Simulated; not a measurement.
# Pr2Te6, PBE: a self-consistent calculation at fixed positions

Program: an electronic-structure code (development build), plane waves with its own PAW datasets. The cell is a known structure type with other elements put in, then strained and with its atoms displaced. It was generated, and needn't be a real material.

## Input

Lengths are in Å, energies in eV and positions fractional. Keys for the starting density, mixing and convergence are left out.

```yaml
crystal:
  lattice:
    - [4.307841, -0.010477, 0.007521]
    - [2.184876, -12.734412, 0.011829]
    - [-0.007524, 0.002732, -4.320623]
  atoms:
    - { symbol: Pr, position: [0.353406, 0.354148, 0.225128] }
    - { symbol: Pr, position: [0.708762, 0.656907, 0.720252] }
    - { symbol: Te, position: [0.200448, 0.592787, 0.36818] }
    - { symbol: Te, position: [0.805461, 0.394945, 0.740875] }
    - { symbol: Te, position: [0.898566, 0.164902, 0.249662] }
    - { symbol: Te, position: [0.128995, 0.853469, 0.798876] }
    - { symbol: Te, position: [0.400916, 0.15566, 0.756686] }
    - { symbol: Te, position: [0.552471, 0.820423, 0.30037] }
kpoints:
  mp_grid: { grid: [4, 2, 4], shift: [0.0, 0.5, 0.5] }
magnetization:
  spin_polarized: false
scf:
  occupations: { method: fermi_dirac }
  lower_state_search: "off"
hamiltonian:
  pseudopotentials: { kind: paw }
  xc: pbe
basis:
  ecutwfc: 420
```

## Result

- Free energy: -55753.1048 eV per cell, -6969.1381 eV per atom (its zero depends on the PAW datasets)
- Energy extrapolated to zero smearing: -55752.6812 eV per cell
- Valence electrons: 122
- k-points at the start of the run: 16
- Spin: not polarised

Electrons near each atom are the smooth valence density's integral over a sphere (radii in Å: Pr 1.40, Te 1.40). The spheres may overlap, only waves up to 11 Å⁻¹ are summed, and the values aren't ionic charges.

| Atom | Electrons |
|---|---|
| Pr 1 | 10.50 |
| Pr 2 | 10.68 |
| Te 3 | 14.37 |
| Te 4 | 14.26 |
| Te 5 | 14.09 |
| Te 6 | 14.10 |
| Te 7 | 14.07 |
| Te 8 | 14.22 |

Long-wave Fourier components of the smooth valence density, as its integral over the cell times exp(-iG·r), in electrons:

| h k l | d, Å | Re | Im |
|---|---|---|---|
| 0 1 0 | 12.729 | -6.90 | -0.33 |
| 0 2 0 | 6.364 | -22.3 | 0.22 |
| 0 0 1 | 4.321 | -8.79 | 3.17 |
| 1 1 0 | 4.251 | 2.59 | -5.77 |
| 1 0 0 | 4.244 | -2.48 | -3.30 |
| 0 3 0 | 4.243 | -23.4 | -2.17 |
| 0 1 -1 | 4.093 | 8.14 | -8.12 |
| 0 1 1 | 4.090 | 8.16 | -6.22 |
| 1 2 0 | 3.849 | 5.05 | -6.11 |
| 1 -1 0 | 3.834 | -7.70 | -1.32 |
| 0 2 -1 | 3.577 | 4.56 | 5.08 |
| 0 2 1 | 3.573 | -8.02 | 12.0 |
| 1 3 0 | 3.297 | 17.4 | 14.2 |
| 1 -2 0 | 3.281 | 10.5 | -1.36 |

This state isn't known to be the ground state.
